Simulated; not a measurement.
# Ru2F6, r2SCAN: a self-consistent calculation at fixed positions

Program: an electronic-structure code (development build), plane waves with its own PAW datasets. The cell is a known structure type with other elements put in, at an estimated volume. It was generated, and needn't be a real material.

## Input

Lengths are in Å, energies in eV and positions fractional. Keys for the starting density, mixing and convergence are left out.

```yaml
crystal:
  lattice:
    - [0.0, 3.95333358, 3.95333358]
    - [3.95333358, 0.0, 3.95333358]
    - [3.95333358, 3.95333358, 0.0]
  symmetry: { detect: false, time_reversal: true }
  atoms:
    - { symbol: Ru, position: [0.0, 0.0, 0.0], spin: 5.0 }
    - { symbol: Ru, position: [0.5, 0.5, 0.5], spin: 5.0 }
    - { symbol: F, position: [0.75, 0.25, 0.25] }
    - { symbol: F, position: [0.25, 0.75, 0.75] }
    - { symbol: F, position: [0.25, 0.75, 0.25] }
    - { symbol: F, position: [0.75, 0.25, 0.75] }
    - { symbol: F, position: [0.25, 0.25, 0.75] }
    - { symbol: F, position: [0.75, 0.75, 0.25] }
kpoints:
  mp_grid: { grid: [4, 4, 4], shift: [0.0, 0.0, 0.0] }
magnetization:
  spin_polarized: true
scf:
  occupations: { method: fermi_dirac }
hamiltonian:
  pseudopotentials: { kind: paw }
  xc: r2scan
basis:
  ecutwfc: 500
```

## Result

- Free energy: -16636.3767 eV per cell, -2079.5471 eV per atom (its zero depends on the PAW datasets)
- Energy extrapolated to zero smearing: -16636.2981 eV per cell
- Valence electrons: 74
- k-points at the start of the run: 36
- Spin: collinear
- Total spin moment of the cell: about 2.1 μB

Electrons near each atom are the smooth valence density's integral over a sphere (radii in Å: Ru 1.40, F 0.96). The spheres may overlap, only waves up to 11 Å⁻¹ are summed, and the values aren't ionic charges. The spin moments are the program's own, from other spheres that don't overlap.

| Atom | Electrons | Spin moment, μB |
|---|---|---|
| Ru 1 | 15.38 | 0.68 |
| Ru 2 | 15.38 | 0.68 |
| F 3 | 6.78 | 0.06 |
| F 4 | 6.78 | 0.06 |
| F 5 | 6.78 | 0.06 |
| F 6 | 6.78 | 0.06 |
| F 7 | 6.78 | 0.06 |
| F 8 | 6.78 | 0.06 |

Long-wave Fourier components of the smooth valence density, as its integral over the cell times exp(-iG·r), in electrons:

| h k l | d, Å | Re | Im |
|---|---|---|---|
| 0 1 1 | 3.953 | 35.0 | 0.00 |
| 1 0 1 | 3.953 | 35.0 | 0.00 |
| 1 1 0 | 3.953 | 35.0 | 0.00 |
| 0 1 -1 | 2.795 | 7.22 | 0.00 |
| 1 0 -1 | 2.795 | 7.22 | 0.00 |
| 1 1 2 | 2.795 | 7.22 | 0.00 |
| 1 2 1 | 2.795 | 7.22 | 0.00 |
| 1 -1 0 | 2.795 | 7.22 | 0.00 |
| 2 1 1 | 2.795 | 7.22 | 0.00 |
| 0 0 2 | 2.283 | -12.9 | 0.00 |
| 0 2 0 | 2.283 | -12.9 | 0.00 |
| 2 0 0 | 2.283 | -12.9 | 0.00 |
| 2 2 2 | 2.283 | -12.9 | 0.00 |
| 0 2 2 | 1.977 | 35.0 | 0.00 |

This state isn't known to be the ground state.
